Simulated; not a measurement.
# Re2B2Zn, r2SCAN: a self-consistent calculation at fixed positions

Program: an electronic-structure code (development build), plane waves with its own PAW datasets. The cell is a known structure type with other elements put in, then strained and with its atoms displaced. It was generated, and needn't be a real material.

## Input

Lengths are in Å, energies in eV and positions fractional. Keys for the starting density, mixing and convergence are left out.

```yaml
crystal:
  lattice:
    - [-0.02443, 2.973349, 0.050866]
    - [3.101478, -0.02443, 0.028946]
    - [1.47688, 1.366133, -6.214578]
  atoms:
    - { symbol: Re, position: [0.422032, 0.428501, 0.213526] }
    - { symbol: Re, position: [0.544499, 0.579746, 0.737998] }
    - { symbol: B, position: [0.742631, 0.229627, 0.533806] }
    - { symbol: B, position: [0.217931, 0.682097, 0.499666] }
    - { symbol: Zn, position: [0.019743, 0.077322, 0.003371] }
kpoints:
  mp_grid: { grid: [6, 6, 3], shift: [0.5, 0.5, 0.5] }
magnetization:
  spin_polarized: false
scf:
  occupations: { method: fermi_dirac }
  lower_state_search: "off"
hamiltonian:
  pseudopotentials: { kind: paw }
  xc: r2scan
basis:
  ecutwfc: 500
```

## Result

- Free energy: -25397.0888 eV per cell, -5079.4178 eV per atom (its zero depends on the PAW datasets)
- Energy extrapolated to zero smearing: -25397.0514 eV per cell
- Valence electrons: 48
- k-points at the start of the run: 54
- Spin: not polarised

Electrons near each atom are the smooth valence density's integral over a sphere (radii in Å: Re 1.40, B 1.15, Zn 1.40). The spheres may overlap, only waves up to 11 Å⁻¹ are summed, and the values aren't ionic charges.

| Atom | Electrons |
|---|---|
| Re 1 | 13.81 |
| Re 2 | 14.37 |
| B 3 | 3.30 |
| B 4 | 3.29 |
| Zn 5 | 12.17 |

Long-wave Fourier components of the smooth valence density, as its integral over the cell times exp(-iG·r), in electrons:

| h k l | d, Å | Re | Im |
|---|---|---|---|
| 0 0 1 | 6.251 | 7.88 | 0.60 |
| 0 0 2 | 3.125 | -4.83 | -6.21 |
| 0 1 0 | 3.023 | -7.74 | -3.66 |
| 0 1 1 | 2.996 | -0.39 | -5.20 |
| 1 0 0 | 2.914 | -6.31 | -2.54 |
| 1 0 1 | 2.869 | 0.97 | -3.08 |
| 0 1 -1 | 2.511 | 11.9 | -4.28 |
| 0 1 2 | 2.465 | 15.7 | -0.90 |
| 1 0 -1 | 2.460 | 11.5 | -0.89 |
| 1 0 2 | 2.381 | 17.3 | 2.99 |
| 1 -1 0 | 2.163 | 15.4 | 4.03 |
| 1 1 1 | 2.128 | 12.2 | -2.37 |
| 0 0 3 | 2.084 | 3.83 | -0.94 |
| 1 -1 -1 | 2.052 | 8.58 | 2.28 |

This state isn't known to be the ground state.
